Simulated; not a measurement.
# PuO2, r2SCAN: a self-consistent calculation at fixed positions

Program: an electronic-structure code (development build), plane waves with its own PAW datasets. The cell is a known structure type with other elements put in, at an estimated volume. It was generated, and needn't be a real material.

## Input

Lengths are in Å, energies in eV and positions fractional. Keys for the starting density, mixing and convergence are left out.

```yaml
crystal:
  lattice:
    - [0.0, 2.73780111, 2.73780111]
    - [2.73780111, 0.0, 2.73780111]
    - [2.73780111, 2.73780111, 0.0]
  atoms:
    - { symbol: Pu, position: [0.0, 0.0, 0.0], spin: 4.0 }
    - { symbol: O, position: [0.25, 0.25, 0.25] }
    - { symbol: O, position: [0.75, 0.75, 0.75] }
kpoints:
  mp_grid: { grid: [6, 6, 6], shift: [0.0, 0.0, 0.0] }
magnetization:
  spin_polarized: true
scf:
  occupations: { method: fermi_dirac, width: 0.0187 }
hamiltonian:
  pseudopotentials: { kind: paw }
  xc: r2scan
basis:
  ecutwfc: 500
```

## Result

- Free energy: -16221.1172 eV per cell, -5407.0391 eV per atom (its zero depends on the PAW datasets)
- Energy extrapolated to zero smearing: -16221.1172 eV per cell
- Valence electrons: 28
- k-points at the start of the run: 112 (the crystal's symmetry wasn't imposed)
- Spin: collinear
- Total spin moment of the cell: about 4.0 μB

Electrons near each atom are the smooth valence density's integral over a sphere (radii in Å: Pu 1.40, O 0.95). The spheres may overlap, only waves up to 11 Å⁻¹ are summed, and the values aren't ionic charges. The spin moments are the program's own, from other spheres that don't overlap.

| Atom | Electrons | Spin moment, μB |
|---|---|---|
| Pu 1 | 13.13 | 3.70 |
| O 2 | 5.73 | -0.04 |
| O 3 | 5.73 | -0.04 |

Long-wave Fourier components of the smooth valence density, as the integral over the cell of the density times exp(-iG·r), in electrons:

| h k l | d, Å | Re | Im |
|---|---|---|---|
| 0 0 1 | 3.161 | 7.87 | 0.00 |
| 0 1 0 | 3.161 | 7.87 | 0.00 |
| 1 0 0 | 3.161 | 7.87 | 0.00 |
| 1 1 1 | 3.161 | 7.89 | 0.00 |
| 0 1 1 | 2.738 | -2.10 | 0.00 |
| 1 0 1 | 2.738 | -2.10 | 0.00 |
| 1 1 0 | 2.738 | -2.10 | 0.00 |
| 0 1 -1 | 1.936 | 8.96 | 0.00 |
| 1 0 -1 | 1.936 | 8.96 | 0.00 |
| 1 1 2 | 1.936 | 8.95 | 0.00 |
| 1 2 1 | 1.936 | 8.95 | 0.00 |
| 1 -1 0 | 1.936 | 8.96 | 0.00 |
| 2 1 1 | 1.936 | 8.95 | 0.00 |
| 0 1 2 | 1.651 | 1.77 | 0.00 |

This state isn't known to be the ground state. An open f shell has many self-consistent states, and a run often ends in a higher one.
